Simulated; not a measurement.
# TmPd2Si2, PBE: a self-consistent calculation at fixed positions

Program: an electronic-structure code (development build), plane waves with its own PAW datasets. The cell is strained, with displaced atoms. It was generated, and needn't be a real material.

## Input

Lengths are in Å, energies in eV and positions fractional. Keys for the starting density, mixing and convergence are left out.

```yaml
crystal:
  lattice:
    - [-0.057953, 4.161784, -0.045668]
    - [4.126501, -0.057953, 0.039351]
    - [1.986829, 2.106978, -5.045939]
  atoms:
    - { symbol: Tm, position: [0.010369, 0.00247, 0.007091] }
    - { symbol: Pd, position: [0.742274, 0.259369, 0.511892] }
    - { symbol: Pd, position: [0.23941, 0.761882, 0.501476] }
    - { symbol: Si, position: [0.386477, 0.371926, 0.242109] }
    - { symbol: Si, position: [0.630205, 0.621141, 0.747435] }
kpoints:
  mp_grid: { grid: [5, 5, 4], shift: [0.5, 0.0, 0.5] }
magnetization:
  spin_polarized: true
scf:
  occupations: { method: fermi_dirac }
hamiltonian:
  pseudopotentials: { kind: paw }
  xc: pbe
basis:
  ecutwfc: 420
```

## Result

- Free energy: -28133.1259 eV per cell, -5626.6252 eV per atom (its zero depends on the PAW datasets)
- Energy extrapolated to zero smearing: -28132.9855 eV per cell
- Valence electrons: 67
- k-points at the start of the run: 50
- Spin: collinear
- Total spin moment of the cell: about 1.4 μB

Electrons near each atom are the smooth valence density's integral over a sphere (radii in Å: Tm 1.40, Pd 1.40, Si 1.40). The spheres may overlap, only waves up to 11 Å⁻¹ are summed, and the values aren't ionic charges. The spin moments are the program's own, from other spheres that don't overlap.

| Atom | Electrons | Spin moment, μB |
|---|---|---|
| Tm 1 | 20.78 | 1.41 |
| Pd 2 | 17.61 | 0.00 |
| Pd 3 | 17.60 | 0.00 |
| Si 4 | 3.62 | 0.00 |
| Si 5 | 3.77 | 0.00 |

Long-wave Fourier components of the smooth valence density, as its integral over the cell times exp(-iG·r), in electrons:

| h k l | d, Å | Re | Im |
|---|---|---|---|
| 0 0 1 | 5.041 | -10.8 | 0.42 |
| 1 0 1 | 3.875 | 13.9 | -1.93 |
| 0 1 0 | 3.843 | 15.4 | -0.35 |
| 1 0 0 | 3.817 | 15.3 | -1.01 |
| 0 1 1 | 3.793 | 15.7 | -1.28 |
| 1 -1 0 | 2.970 | -5.26 | -3.84 |
| 1 1 1 | 2.889 | -5.43 | -0.75 |
| 1 0 2 | 2.642 | 16.9 | -2.27 |
| 0 1 -1 | 2.629 | 14.5 | 0.44 |
| 1 -1 1 | 2.592 | 34.6 | 0.36 |
| 1 0 -1 | 2.587 | 15.6 | -0.32 |
| 0 1 2 | 2.582 | 13.9 | -1.23 |
| 1 -1 -1 | 2.528 | 33.7 | 3.24 |
| 0 0 2 | 2.521 | 32.5 | -3.01 |

This state isn't known to be the ground state. An open f shell has many self-consistent states, and a run often ends in a higher one.
